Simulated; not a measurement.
# LiBi, r2SCAN: a self-consistent calculation at fixed positions

Program: an electronic-structure code (development build), plane waves with its own PAW datasets. The cell is a known structure type with other elements put in, then strained and with its atoms displaced. It was generated, and needn't be a real material.

## Input

Lengths are in Å, energies in eV and positions fractional. Keys for the starting density, mixing and convergence are left out.

```yaml
crystal:
  lattice:
    - [-0.069135, 2.813417, 2.872424]
    - [2.817716, -0.049458, 2.852747]
    - [2.788878, 2.764902, -0.02062]
  atoms:
    - { symbol: Li, position: [0.986629, 0.015706, 0.974358] }
    - { symbol: Bi, position: [0.561269, 0.359492, 0.461811] }
kpoints:
  mp_grid: { grid: [5, 5, 6], shift: [0.0, 0.0, 0.0] }
magnetization:
  spin_polarized: false
scf:
  occupations: { method: fermi_dirac }
  lower_state_search: "off"
hamiltonian:
  pseudopotentials: { kind: paw }
  xc: r2scan
basis:
  ecutwfc: 500
```

## Result

- Free energy: -12615.8171 eV per cell, -6307.9085 eV per atom (its zero depends on the PAW datasets)
- Energy extrapolated to zero smearing: -12615.7909 eV per cell
- Valence electrons: 18
- k-points at the start of the run: 76
- Spin: not polarised

Electrons near each atom are the smooth valence density's integral over a sphere (radii in Å: Li 1.40, Bi 1.40). The spheres may overlap, only waves up to 11 Å⁻¹ are summed, and the values aren't ionic charges.

| Atom | Electrons |
|---|---|
| Li 1 | 2.98 |
| Bi 2 | 12.86 |

Long-wave Fourier components of the smooth valence density, as its integral over the cell times exp(-iG·r), in electrons:

| h k l | d, Å | Re | Im |
|---|---|---|---|
| 1 0 0 | 3.334 | -6.17 | 3.47 |
| 0 1 0 | 3.304 | -3.59 | -6.95 |
| 0 0 1 | 3.258 | -6.44 | -1.74 |
| 1 1 1 | 3.227 | -4.39 | -5.45 |
| 1 1 0 | 2.873 | 8.36 | 3.54 |
| 0 1 1 | 2.836 | 4.93 | 6.69 |
| 1 0 1 | 2.813 | 8.90 | -0.61 |
| 1 0 -1 | 2.033 | 5.10 | -2.73 |
| 1 -1 0 | 2.033 | 2.79 | -4.01 |
| 0 1 -1 | 2.010 | 4.97 | 2.27 |
| 2 1 1 | 2.009 | 5.57 | 1.86 |
| 1 2 1 | 2.004 | 1.25 | 4.45 |
| 1 1 2 | 1.963 | 3.73 | 3.92 |
| 2 1 0 | 1.739 | -1.86 | -0.23 |

This state isn't known to be the ground state.
